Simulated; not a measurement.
# FK2, a composed functional: a self-consistent calculation at fixed positions

Program: an electronic-structure code (development build), plane waves with its own PAW datasets. The cell is a known structure type with other elements put in, then strained and with its atoms displaced. It was generated, and needn't be a real material.

## Input

Lengths are in Å, energies in eV and positions fractional. Keys for the starting density, mixing and convergence are left out.

```yaml
crystal:
  lattice:
    - [0.012851, 3.777863, 3.722222]
    - [3.813883, -0.018078, 3.75315]
    - [3.72931, 3.724219, 0.066495]
  atoms:
    - { symbol: F, position: [0.00269, 0.010883, 0.990879] }
    - { symbol: K, position: [0.256174, 0.246811, 0.2532] }
    - { symbol: K, position: [0.747185, 0.764781, 0.76415] }
kpoints:
  mp_grid: { grid: [3, 3, 3], shift: [0, 0, 0] }
magnetization:
  spin_polarized: false
scf:
  occupations: { method: fermi_dirac }
hamiltonian:
  pseudopotentials: { kind: paw }
  xc: { preset: r2scan0, exx: 0.373 }
basis:
  ecutwfc: 500
```

## Result

The hybrid ran on the mesh above. Its free energy and density were then corrected to a 4×4×4 mesh, by adding the change that an r2SCAN run showed between the two meshes.

- Free energy: -3895.2222 eV per cell, -1298.4074 eV per atom (its zero depends on the PAW datasets)
- Valence electrons: 25
- k-points at the start of the run: 14
- Spin: not polarised

Electrons near each atom are the smooth valence density's integral over a sphere (radii in Å: F 0.96, K 1.40). The spheres may overlap, only waves up to 11 Å⁻¹ are summed, and the values aren't ionic charges.

| Atom | Electrons |
|---|---|
| F 1 | 6.69 |
| K 2 | 7.80 |
| K 3 | 7.80 |

Long-wave Fourier components of the smooth valence density, as its integral over the cell times exp(-iG·r), in electrons:

| h k l | d, Å | Re | Im |
|---|---|---|---|
| 0 1 0 | 4.373 | 7.18 | -0.47 |
| 1 1 1 | 4.346 | 5.66 | -0.10 |
| 1 0 0 | 4.325 | 6.09 | -0.11 |
| 0 0 1 | 4.243 | 6.84 | 0.35 |
| 0 1 1 | 3.764 | -5.50 | 1.00 |
| 1 0 1 | 3.759 | -5.57 | 1.03 |
| 1 1 0 | 3.703 | -5.52 | 0.02 |
| 1 -1 0 | 2.686 | 14.3 | 0.50 |
| 1 2 1 | 2.675 | 14.1 | -1.73 |
| 2 1 1 | 2.651 | 14.0 | -1.23 |
| 1 1 2 | 2.635 | 13.9 | -1.22 |
| 0 1 -1 | 2.625 | 13.9 | -0.49 |
| 1 0 -1 | 2.606 | 13.8 | 0.00 |
| 0 2 1 | 2.293 | 3.46 | -0.22 |

This state isn't known to be the ground state.
